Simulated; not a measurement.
# Y2In4As4, r2SCAN: a self-consistent calculation at fixed positions

Program: an electronic-structure code (development build), plane waves with its own PAW datasets. The cell is a known structure type with other elements put in, at an estimated volume. It was generated, and needn't be a real material.

## Input

Lengths are in Å, energies in eV and positions fractional. Keys for the starting density, mixing and convergence are left out.

```yaml
crystal:
  lattice:
    - [2.069426, 3.58435, 0.0]
    - [-2.069426, 3.58435, 0.0]
    - [0.0, 0.0, 18.004944]
  atoms:
    - { symbol: "Y", position: [0.0, 0.0, 0.5] }
    - { symbol: "Y", position: [0.0, 0.0, 0.0] }
    - { symbol: In, position: [0.6667, 0.6666, 0.32753] }
    - { symbol: In, position: [0.3334, 0.3333, 0.82753] }
    - { symbol: In, position: [0.6667, 0.6666, 0.17247] }
    - { symbol: In, position: [0.3333, 0.3333, 0.67247] }
    - { symbol: As, position: [0.3333, 0.3334, 0.39116] }
    - { symbol: As, position: [0.6666, 0.6667, 0.89116] }
    - { symbol: As, position: [0.3333, 0.3334, 0.10884] }
    - { symbol: As, position: [0.6667, 0.6667, 0.60884] }
kpoints:
  mp_grid: { grid: [5, 5, 1], shift: [0.0, 0.0, 0.5] }
magnetization:
  spin_polarized: false
scf:
  occupations: { method: methfessel_paxton, width: 0.1635 }
  lower_state_search: "off"
hamiltonian:
  pseudopotentials: { kind: paw }
  xc: r2scan
basis:
  ecutwfc: 500
```

## Result

- Free energy: -49631.0385 eV per cell, -4963.1038 eV per atom (its zero depends on the PAW datasets)
- Energy extrapolated to zero smearing: -49631.0382 eV per cell
- Valence electrons: 134
- k-points at the start of the run: 9
- Spin: not polarised

Electrons near each atom are the smooth valence density's integral over a sphere (radii in Å: Y 1.40, In 1.40, As 1.40). The spheres may overlap, only waves up to 11 Å⁻¹ are summed, and the values aren't ionic charges.

| Atom | Electrons |
|---|---|
| Y 1 | 8.76 |
| Y 2 | 8.76 |
| In 3 | 11.52 |
| In 4 | 11.52 |
| In 5 | 11.52 |
| In 6 | 11.52 |
| As 7 | 14.23 |
| As 8 | 14.23 |
| As 9 | 14.23 |
| As 10 | 14.23 |

Long-wave Fourier components of the smooth valence density, as its integral over the cell times exp(-iG·r), in electrons:

| h k l | d, Å | Re | Im |
|---|---|---|---|
| 0 0 2 | 9.002 | 4.12 | 0.00 |
| 0 0 4 | 4.501 | -45.1 | 0.00 |
| 0 1 0 | 3.584 | -27.5 | 0.00 |
| 1 0 0 | 3.584 | -27.5 | 0.00 |
| 1 1 0 | 3.584 | -27.5 | 0.00 |
| 0 1 1 | 3.515 | 1.85 | 0.02 |
| 0 1 -1 | 3.515 | -1.85 | -0.02 |
| 1 0 1 | 3.515 | 1.84 | -0.01 |
| 1 0 -1 | 3.515 | -1.85 | 0.01 |
| 1 1 1 | 3.515 | -1.84 | -0.01 |
| 1 1 -1 | 3.515 | 1.85 | 0.01 |
| 0 1 2 | 3.330 | 16.5 | 0.00 |
| 0 1 -2 | 3.330 | 16.5 | 0.00 |
| 1 0 2 | 3.330 | 16.5 | -0.01 |

This state isn't known to be the ground state.
